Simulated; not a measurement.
# Sc2Ga2Si2, PBE: a self-consistent calculation at fixed positions

Program: an electronic-structure code (development build), plane waves with its own PAW datasets. The cell is a known structure type with other elements put in, then strained and with its atoms displaced. It was generated, and needn't be a real material.

## Input

Lengths are in Å, energies in eV and positions fractional. Keys for the starting density, mixing and convergence are left out.

```yaml
crystal:
  lattice:
    - [2.147378, 3.829473, 0.001897]
    - [-2.130303, 3.819615, -0.022111]
    - [0.038149, -0.018545, 6.790102]
  atoms:
    - { symbol: Sc, position: [0.977946, 0.996125, 0.01157] }
    - { symbol: Sc, position: [0.013811, 0.015242, 0.509427] }
    - { symbol: Ga, position: [0.29311, 0.328807, 0.310486] }
    - { symbol: Ga, position: [0.72509, 0.638001, 0.784508] }
    - { symbol: Si, position: [0.346667, 0.401318, 0.708883] }
    - { symbol: Si, position: [0.648446, 0.713088, 0.193627] }
kpoints:
  mp_grid: { grid: [5, 5, 3], shift: [0.0, 0.0, 0.0] }
magnetization:
  spin_polarized: false
scf:
  occupations: { method: fermi_dirac }
  lower_state_search: "off"
hamiltonian:
  pseudopotentials: { kind: paw }
  xc: pbe
basis:
  ecutwfc: 420
```

## Result

- Free energy: -13110.7439 eV per cell, -2185.1240 eV per atom (its zero depends on the PAW datasets)
- Energy extrapolated to zero smearing: -13110.6749 eV per cell
- Valence electrons: 56
- k-points at the start of the run: 38
- Spin: not polarised

Electrons near each atom are the smooth valence density's integral over a sphere (radii in Å: Sc 1.40, Ga 1.40, Si 1.40). The spheres may overlap, only waves up to 11 Å⁻¹ are summed, and the values aren't ionic charges.

| Atom | Electrons |
|---|---|
| Sc 1 | 9.59 |
| Sc 2 | 9.62 |
| Ga 3 | 12.19 |
| Ga 4 | 12.22 |
| Si 5 | 3.38 |
| Si 6 | 3.34 |

Long-wave Fourier components of the smooth valence density, as its integral over the cell times exp(-iG·r), in electrons:

| h k l | d, Å | Re | Im |
|---|---|---|---|
| 0 0 1 | 6.790 | -1.58 | 0.54 |
| 1 1 0 | 3.825 | -0.30 | -0.34 |
| 1 0 0 | 3.741 | 8.49 | 0.60 |
| 0 1 0 | 3.726 | 1.67 | -0.99 |
| 0 0 2 | 3.395 | -4.39 | 7.17 |
| 1 1 -1 | 3.340 | -10.2 | -3.44 |
| 1 1 1 | 3.325 | 11.9 | -1.23 |
| 1 0 1 | 3.286 | -15.0 | 8.50 |
| 0 1 -1 | 3.284 | 13.4 | 8.86 |
| 1 0 -1 | 3.266 | 16.0 | 6.77 |
| 0 1 1 | 3.249 | -12.2 | 3.38 |
| 1 1 -2 | 2.546 | 21.2 | 8.80 |
| 1 1 2 | 2.532 | 18.6 | -6.25 |
| 0 1 -2 | 2.525 | 16.1 | 5.07 |

This state isn't known to be the ground state.
